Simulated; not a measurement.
# Pd4Sb4Se4, LDA: a self-consistent calculation at fixed positions

Program: an electronic-structure code (development build), plane waves with its own PAW datasets. The cell is strained, with displaced atoms. It was generated, and needn't be a real material.

## Input

Lengths are in Å, energies in eV and positions fractional. Keys for the starting density, mixing and convergence are left out.

```yaml
crystal:
  lattice:
    - [6.293035, 0.020061, 0.026898]
    - [0.020061, 6.301829, -0.000726]
    - [0.026898, -0.000726, 6.222537]
  atoms:
    - { symbol: Pd, position: [0.995245, 0.993508, 0.980874] }
    - { symbol: Pd, position: [0.510214, 0.003623, 0.496619] }
    - { symbol: Pd, position: [0.510014, 0.502886, 0.015649] }
    - { symbol: Pd, position: [0.009537, 0.493743, 0.496194] }
    - { symbol: Sb, position: [0.624702, 0.613627, 0.618645] }
    - { symbol: Sb, position: [0.886217, 0.365681, 0.131307] }
    - { symbol: Sb, position: [0.126841, 0.875282, 0.37815] }
    - { symbol: Sb, position: [0.374198, 0.124015, 0.88305] }
    - { symbol: Se, position: [0.378896, 0.382798, 0.386259] }
    - { symbol: Se, position: [0.115435, 0.618485, 0.885278] }
    - { symbol: Se, position: [0.884459, 0.125823, 0.614979] }
    - { symbol: Se, position: [0.612524, 0.88026, 0.123011] }
kpoints:
  mp_grid: { grid: [3, 3, 3], shift: [0.0, 0.0, 0.5] }
magnetization:
  spin_polarized: false
scf:
  occupations: { method: gaussian, width: 0.0717 }
  lower_state_search: "off"
hamiltonian:
  pseudopotentials: { kind: paw }
  xc: lda
basis:
  ecutwfc: 420
```

## Result

- Free energy: -74259.8645 eV per cell, -6188.3220 eV per atom (its zero depends on the PAW datasets)
- Energy extrapolated to zero smearing: -74259.8540 eV per cell
- Valence electrons: 196
- k-points at the start of the run: 14
- Spin: not polarised

Electrons near each atom are the smooth valence density's integral over a sphere (radii in Å: Pd 1.40, Sb 1.40, Se 1.40). The spheres may overlap, only waves up to 11 Å⁻¹ are summed, and the values aren't ionic charges.

| Atom | Electrons |
|---|---|
| Pd 1 | 17.51 |
| Pd 2 | 17.47 |
| Pd 3 | 17.46 |
| Pd 4 | 17.56 |
| Sb 5 | 13.15 |
| Sb 6 | 13.20 |
| Sb 7 | 13.13 |
| Sb 8 | 13.15 |
| Se 9 | 15.12 |
| Se 10 | 15.04 |
| Se 11 | 15.10 |
| Se 12 | 15.08 |

Long-wave Fourier components of the smooth valence density, as its integral over the cell times exp(-iG·r), in electrons:

| h k l | d, Å | Re | Im |
|---|---|---|---|
| 0 1 0 | 6.302 | -0.62 | -1.50 |
| 1 0 0 | 6.293 | 0.73 | 0.17 |
| 0 0 1 | 6.222 | -1.16 | -1.85 |
| 1 1 0 | 4.467 | 0.29 | 3.12 |
| 1 0 1 | 4.444 | -0.01 | 6.83 |
| 1 -1 0 | 4.439 | -0.76 | 5.37 |
| 0 1 -1 | 4.428 | 0.98 | 3.37 |
| 0 1 1 | 4.427 | 1.68 | 7.75 |
| 1 0 -1 | 4.406 | 0.25 | -6.47 |
| 1 1 1 | 3.639 | 17.3 | 1.77 |
| 1 -1 1 | 3.624 | 20.8 | -1.55 |
| 1 1 -1 | 3.619 | 18.6 | -3.51 |
| 1 -1 -1 | 3.603 | 16.8 | -2.94 |
| 0 2 0 | 3.151 | 51.3 | 0.92 |

This state isn't known to be the ground state.
